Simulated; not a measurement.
# O3CoPr, a composed functional: a self-consistent calculation at fixed positions

Program: an electronic-structure code (development build), plane waves with its own PAW datasets. The cell is a known structure type with other elements put in, at an estimated volume. It was generated, and needn't be a real material.

## Input

Lengths are in Å, energies in eV and positions fractional. Keys for the starting density, mixing and convergence are left out.

```yaml
crystal:
  lattice:
    - [3.841459, 0.0, 0.0]
    - [0.0, 3.841459, 0.0]
    - [0.0, 0.0, 3.841459]
  atoms:
    - { symbol: O, position: [0.5, 0.5, 0.0] }
    - { symbol: O, position: [0.0, 0.5, 0.5] }
    - { symbol: O, position: [0.5, 0.0, 0.5] }
    - { symbol: Co, position: [0.5, 0.5, 0.5], spin: 3.0 }
    - { symbol: Pr, position: [0.0, 0.0, 0.0], spin: 2.0 }
kpoints:
  mp_grid: { grid: [5, 5, 5], shift: [0, 0, 0] }
magnetization:
  spin_polarized: true
scf:
  occupations: { method: fermi_dirac }
hamiltonian:
  pseudopotentials: { kind: paw }
  xc:
    exchange: hjs_pbesol
    correlation: pbesol
    exx: { coeff: 0.203, omega: 0.251 }
basis:
  ecutwfc: 420
```

## Result

- Free energy: -13653.8071 eV per cell, -2730.7614 eV per atom (its zero depends on the PAW datasets)
- Energy extrapolated to zero smearing: -13653.8070 eV per cell
- Valence electrons: 48
- k-points at the start of the run: 10
- Spin: collinear
- Total spin moment of the cell: about 2.0 μB

Electrons near each atom are the smooth valence density's integral over a sphere (radii in Å: O 0.95, Co 1.39, Pr 1.40). The spheres may overlap, only waves up to 11 Å⁻¹ are summed, and the values aren't ionic charges. The spin moments are the program's own, from other spheres that don't overlap.

| Atom | Electrons | Spin moment, μB |
|---|---|---|
| O 1 | 5.71 | -0.01 |
| O 2 | 5.71 | -0.01 |
| O 3 | 5.71 | -0.01 |
| Co 4 | 17.77 | 0.00 |
| Pr 5 | 10.12 | 1.97 |

Long-wave Fourier components of the smooth valence density, as the integral over the cell of the density times exp(-iG·r), in electrons:

| h k l | d, Å | Re | Im |
|---|---|---|---|
| 0 0 1 | 3.841 | -11.4 | 0.00 |
| 0 1 0 | 3.841 | -11.4 | 0.00 |
| 1 0 0 | 3.841 | -11.4 | 0.00 |
| 0 1 1 | 2.716 | 12.3 | 0.00 |
| 0 1 -1 | 2.716 | 12.3 | 0.00 |
| 1 0 1 | 2.716 | 12.3 | 0.00 |
| 1 0 -1 | 2.716 | 12.3 | 0.00 |
| 1 1 0 | 2.716 | 12.3 | 0.00 |
| 1 -1 0 | 2.716 | 12.3 | 0.00 |
| 1 1 1 | 2.218 | 3.21 | 0.00 |
| 1 1 -1 | 2.218 | 3.26 | 0.00 |
| 1 -1 1 | 2.218 | 3.21 | 0.00 |
| 1 -1 -1 | 2.218 | 3.21 | 0.00 |
| 0 0 2 | 1.921 | 19.7 | 0.00 |

This state isn't known to be the ground state. A hybrid can settle in a wrong state on a partly filled d or f shell, so these values are doubtful.
